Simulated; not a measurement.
# F6KYCs2, r2SCAN with spin-orbit coupling: a self-consistent calculation at fixed positions

Program: an electronic-structure code (development build), plane waves with its own PAW datasets. The cell matches entry 1539460 of the Crystallography Open Database, at 1.043 times its volume per atom.

## Input

Lengths are in Å, energies in eV and positions fractional. Keys for the starting density, mixing and convergence are left out.

```yaml
crystal:
  lattice:
    - [0.0, 4.789058, 4.789058]
    - [4.789058, 0.0, 4.789058]
    - [4.789058, 4.789058, 0.0]
  atoms:
    - { symbol: F, position: [0.775, 0.225, 0.225] }
    - { symbol: F, position: [0.225, 0.775, 0.225] }
    - { symbol: F, position: [0.225, 0.775, 0.775] }
    - { symbol: F, position: [0.775, 0.225, 0.775] }
    - { symbol: F, position: [0.225, 0.225, 0.775] }
    - { symbol: F, position: [0.775, 0.775, 0.225] }
    - { symbol: K, position: [0.5, 0.5, 0.5] }
    - { symbol: "Y", position: [0.0, 0.0, 0.0] }
    - { symbol: Cs, position: [0.25, 0.25, 0.25] }
    - { symbol: Cs, position: [0.75, 0.75, 0.75] }
kpoints:
  mp_grid: { grid: [3, 3, 3], shift: [0.0, 0.0, 0.0] }
magnetization:
  noncollinear: true
  spin_orbit: true
scf:
  occupations: { method: fermi_dirac }
hamiltonian:
  pseudopotentials: { kind: paw_fr }
  xc: r2scan
basis:
  ecutwfc: 500
```

## Result

- Free energy: -21620.0045 eV per cell, -2162.0004 eV per atom (its zero depends on the PAW datasets)
- Energy extrapolated to zero smearing: -21620.0045 eV per cell
- Valence electrons: 80
- k-points at the start of the run: 4
- Spin: spinor wavefunctions, with every site's spin moment under 0.01 μB

Electrons near each atom are the smooth valence density's integral over a sphere (radii in Å: F 0.96, K 1.40, Y 1.40, Cs 1.40). The spheres may overlap, only waves up to 11 Å⁻¹ are summed, and the values aren't ionic charges.

| Atom | Electrons |
|---|---|
| F 1 | 6.74 |
| F 2 | 6.74 |
| F 3 | 6.74 |
| F 4 | 6.74 |
| F 5 | 6.74 |
| F 6 | 6.74 |
| K 7 | 7.86 |
| Y 8 | 9.12 |
| Cs 9 | 6.67 |
| Cs 10 | 6.67 |

Long-wave Fourier components of the smooth valence density, as its integral over the cell times exp(-iG·r), in electrons:

| h k l | d, Å | Re | Im |
|---|---|---|---|
| 0 0 1 | 5.530 | 7.27 | 0.00 |
| 0 1 0 | 5.530 | 7.27 | 0.00 |
| 1 0 0 | 5.530 | 7.27 | 0.00 |
| 1 1 1 | 5.530 | 7.27 | 0.00 |
| 0 1 1 | 4.789 | 17.1 | 0.00 |
| 1 0 1 | 4.789 | 17.1 | 0.00 |
| 1 1 0 | 4.789 | 17.1 | 0.00 |
| 1 2 1 | 3.386 | 8.31 | 0.00 |
| 2 1 1 | 3.386 | 8.31 | 0.00 |
| 0 1 -1 | 3.386 | 8.31 | 0.00 |
| 1 0 -1 | 3.386 | 8.31 | 0.00 |
| 1 1 2 | 3.386 | 8.31 | 0.00 |
| 1 -1 0 | 3.386 | 8.31 | 0.00 |
| 0 1 2 | 2.888 | -1.38 | 0.00 |

This state isn't known to be the ground state.
